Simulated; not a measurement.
# TeRb2Br6, r2SCAN: a self-consistent calculation at fixed positions

Program: an electronic-structure code (development build), plane waves with its own PAW datasets. The cell is a known structure type with other elements put in, at an estimated volume. It was generated, and needn't be a real material.

## Input

Lengths are in Å, energies in eV and positions fractional. Keys for the starting density, mixing and convergence are left out.

```yaml
crystal:
  lattice:
    - [0.0, 5.445767, 5.445767]
    - [5.445767, 0.0, 5.445767]
    - [5.445767, 5.445767, 0.0]
  atoms:
    - { symbol: Te, position: [0.0, 0.0, 0.0] }
    - { symbol: Rb, position: [0.25, 0.25, 0.25] }
    - { symbol: Rb, position: [0.75, 0.75, 0.75] }
    - { symbol: Br, position: [0.76, 0.24, 0.24] }
    - { symbol: Br, position: [0.24, 0.76, 0.24] }
    - { symbol: Br, position: [0.24, 0.76, 0.76] }
    - { symbol: Br, position: [0.76, 0.24, 0.76] }
    - { symbol: Br, position: [0.24, 0.24, 0.76] }
    - { symbol: Br, position: [0.76, 0.76, 0.24] }
kpoints:
  mp_grid: { grid: [3, 3, 3], shift: [0.0, 0.0, 0.0] }
magnetization:
  spin_polarized: false
scf:
  occupations: { method: fermi_dirac, width: 0.0959 }
  lower_state_search: "off"
hamiltonian:
  pseudopotentials: { kind: paw }
  xc: r2scan
basis:
  ecutwfc: 500
```

## Result

- Free energy: -30318.3330 eV per cell, -3368.7037 eV per atom (its zero depends on the PAW datasets)
- Energy extrapolated to zero smearing: -30318.3330 eV per cell
- Valence electrons: 76
- k-points at the start of the run: 4
- Spin: not polarised

Electrons near each atom are the smooth valence density's integral over a sphere (radii in Å: Te 1.40, Rb 1.40, Br 1.40). The spheres may overlap, only waves up to 11 Å⁻¹ are summed, and the values aren't ionic charges.

| Atom | Electrons |
|---|---|
| Te 1 | 13.97 |
| Rb 2 | 7.43 |
| Rb 3 | 7.43 |
| Br 4 | 6.11 |
| Br 5 | 6.11 |
| Br 6 | 6.11 |
| Br 7 | 6.11 |
| Br 8 | 6.11 |
| Br 9 | 6.11 |

Long-wave Fourier components of the smooth valence density, as its integral over the cell times exp(-iG·r), in electrons:

| h k l | d, Å | Re | Im |
|---|---|---|---|
| 0 0 1 | 6.288 | 15.8 | 0.00 |
| 0 1 0 | 6.288 | 15.8 | 0.00 |
| 1 0 0 | 6.288 | 15.8 | 0.00 |
| 1 1 1 | 6.288 | 15.8 | 0.00 |
| 0 1 1 | 5.446 | 10.4 | 0.00 |
| 1 0 1 | 5.446 | 10.4 | 0.00 |
| 1 1 0 | 5.446 | 10.4 | 0.00 |
| 0 1 -1 | 3.851 | 13.5 | 0.00 |
| 1 0 -1 | 3.851 | 13.5 | 0.00 |
| 1 1 2 | 3.851 | 13.5 | 0.00 |
| 1 2 1 | 3.851 | 13.5 | 0.00 |
| 1 -1 0 | 3.851 | 13.5 | 0.00 |
| 2 1 1 | 3.851 | 13.5 | 0.00 |
| 1 1 -1 | 3.284 | 9.46 | 0.00 |

This state isn't known to be the ground state.
